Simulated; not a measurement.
# Sr2RuO4, PBE: a self-consistent calculation at fixed positions

Program: an electronic-structure code (development build), plane waves with its own PAW datasets. The cell is strained, with displaced atoms. It was generated, and needn't be a real material.

## Input

Lengths are in Å, energies in eV and positions fractional. Keys for the starting density, mixing and convergence are left out.

```yaml
crystal:
  lattice:
    - [0.000176, 3.844126, 0.029709]
    - [3.843781, 0.000176, 0.013455]
    - [1.899817, 1.87322, -6.278018]
  atoms:
    - { symbol: Sr, position: [0.115057, 0.145689, 0.702797] }
    - { symbol: Sr, position: [0.86565, 0.848962, 0.276616] }
    - { symbol: Ru, position: [0.498366, 0.490324, 0.99578] }
    - { symbol: O, position: [0.498103, 0.99086, 0.010247] }
    - { symbol: O, position: [0.029506, 0.496993, 0.993232] }
    - { symbol: O, position: [0.364902, 0.351829, 0.31412] }
    - { symbol: O, position: [0.666749, 0.644006, 0.68401] }
kpoints:
  mp_grid: { grid: [5, 5, 3], shift: [0.0, 0.5, 0.0] }
magnetization:
  spin_polarized: false
scf:
  occupations: { method: fermi_dirac }
  lower_state_search: "off"
hamiltonian:
  pseudopotentials: { kind: paw }
  xc: pbe
basis:
  ecutwfc: 420
```

## Result

- Free energy: -15241.1803 eV per cell, -2177.3115 eV per atom (its zero depends on the PAW datasets)
- Energy extrapolated to zero smearing: -15241.1203 eV per cell
- Valence electrons: 60
- k-points at the start of the run: 38
- Spin: not polarised

Electrons near each atom are the smooth valence density's integral over a sphere (radii in Å: Sr 1.40, Ru 1.40, O 0.95). The spheres may overlap, only waves up to 11 Å⁻¹ are summed, and the values aren't ionic charges.

| Atom | Electrons |
|---|---|
| Sr 1 | 8.12 |
| Sr 2 | 8.13 |
| Ru 3 | 16.27 |
| O 4 | 5.81 |
| O 5 | 5.83 |
| O 6 | 5.67 |
| O 7 | 5.68 |

Long-wave Fourier components of the smooth valence density, as its integral over the cell times exp(-iG·r), in electrons:

| h k l | d, Å | Re | Im |
|---|---|---|---|
| 0 0 1 | 6.299 | 17.0 | -0.04 |
| 1 0 0 | 3.692 | -8.90 | 0.00 |
| 0 1 0 | 3.684 | -10.3 | -0.43 |
| 0 1 1 | 3.669 | -8.50 | -0.80 |
| 1 0 1 | 3.661 | -10.3 | 0.41 |
| 0 0 2 | 3.150 | 3.81 | -0.89 |
| 1 0 -1 | 2.857 | -8.03 | -2.04 |
| 0 1 -1 | 2.845 | -8.51 | 0.78 |
| 0 1 2 | 2.825 | -7.82 | -2.70 |
| 1 0 2 | 2.814 | -8.33 | -2.80 |
| 1 1 1 | 2.718 | 16.8 | 1.83 |
| 1 -1 0 | 2.718 | 16.9 | 0.01 |
| 1 1 0 | 2.510 | -3.27 | 1.06 |
| 1 -1 -1 | 2.501 | -3.81 | 0.69 |

This state isn't known to be the ground state.
